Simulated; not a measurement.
# Ru2O4, HSE06: a self-consistent calculation at fixed positions

Program: an electronic-structure code (development build), plane waves with its own PAW datasets. The cell is strained, with displaced atoms. It was generated, and needn't be a real material.

## Input

Lengths are in Å, energies in eV and positions fractional. Keys for the starting density, mixing and convergence are left out.

```yaml
crystal:
  lattice:
    - [4.435786, -0.047205, -0.065797]
    - [-0.047205, 4.452445, -0.111049]
    - [-0.04549, -0.076776, 3.150925]
  atoms:
    - { symbol: Ru, position: [0.003589, 0.014678, 0.003783], spin: 2.0 }
    - { symbol: Ru, position: [0.514168, 0.514417, 0.47354], spin: 2.0 }
    - { symbol: O, position: [0.307133, 0.312536, 0.987448] }
    - { symbol: O, position: [0.208875, 0.788273, 0.473893] }
    - { symbol: O, position: [0.721139, 0.696385, 0.992507] }
    - { symbol: O, position: [0.790758, 0.194479, 0.517022] }
kpoints:
  mp_grid: { grid: [4, 4, 6], shift: [0, 0, 0] }
magnetization:
  spin_polarized: true
scf:
  occupations: { method: fermi_dirac }
hamiltonian:
  pseudopotentials: { kind: paw }
  xc: hse06
basis:
  ecutwfc: 420
```

## Result

- Free energy: -14025.2668 eV per cell, -2337.5445 eV per atom (its zero depends on the PAW datasets)
- Energy extrapolated to zero smearing: -14025.2648 eV per cell
- Valence electrons: 56
- k-points at the start of the run: 52
- Spin: collinear
- Total spin moment of the cell: about 0.0 μB

Electrons near each atom are the smooth valence density's integral over a sphere (radii in Å: Ru 1.40, O 0.95). The spheres may overlap, only waves up to 11 Å⁻¹ are summed, and the values aren't ionic charges. The spin moments are the program's own, from other spheres that don't overlap.

| Atom | Electrons | Spin moment, μB |
|---|---|---|
| Ru 1 | 15.72 | 0.99 |
| Ru 2 | 15.92 | -0.96 |
| O 3 | 5.82 | 0.07 |
| O 4 | 5.79 | -0.10 |
| O 5 | 5.84 | 0.04 |
| O 6 | 5.79 | -0.02 |

Long-wave Fourier components of the smooth valence density, as the integral over the cell of the density times exp(-iG·r), in electrons:

| h k l | d, Å | Re | Im |
|---|---|---|---|
| 0 1 0 | 4.448 | -0.70 | 0.26 |
| 1 0 0 | 4.434 | -0.08 | 1.05 |
| 1 -1 0 | 3.176 | 21.0 | 0.57 |
| 0 0 1 | 3.147 | 0.20 | -1.55 |
| 1 1 0 | 3.106 | 20.9 | -1.48 |
| 0 1 -1 | 2.631 | 9.95 | -2.49 |
| 1 0 -1 | 2.603 | 13.0 | -1.70 |
| 1 0 1 | 2.531 | 10.9 | 0.21 |
| 0 1 1 | 2.511 | 11.8 | -0.51 |
| 1 1 -1 | 2.275 | -12.0 | 2.54 |
| 1 -1 1 | 2.251 | 12.3 | -0.98 |
| 0 2 0 | 2.224 | 2.57 | -2.81 |
| 1 -1 -1 | 2.220 | 13.0 | 0.39 |
| 2 0 0 | 2.217 | 1.68 | -0.47 |

This state isn't known to be the ground state.
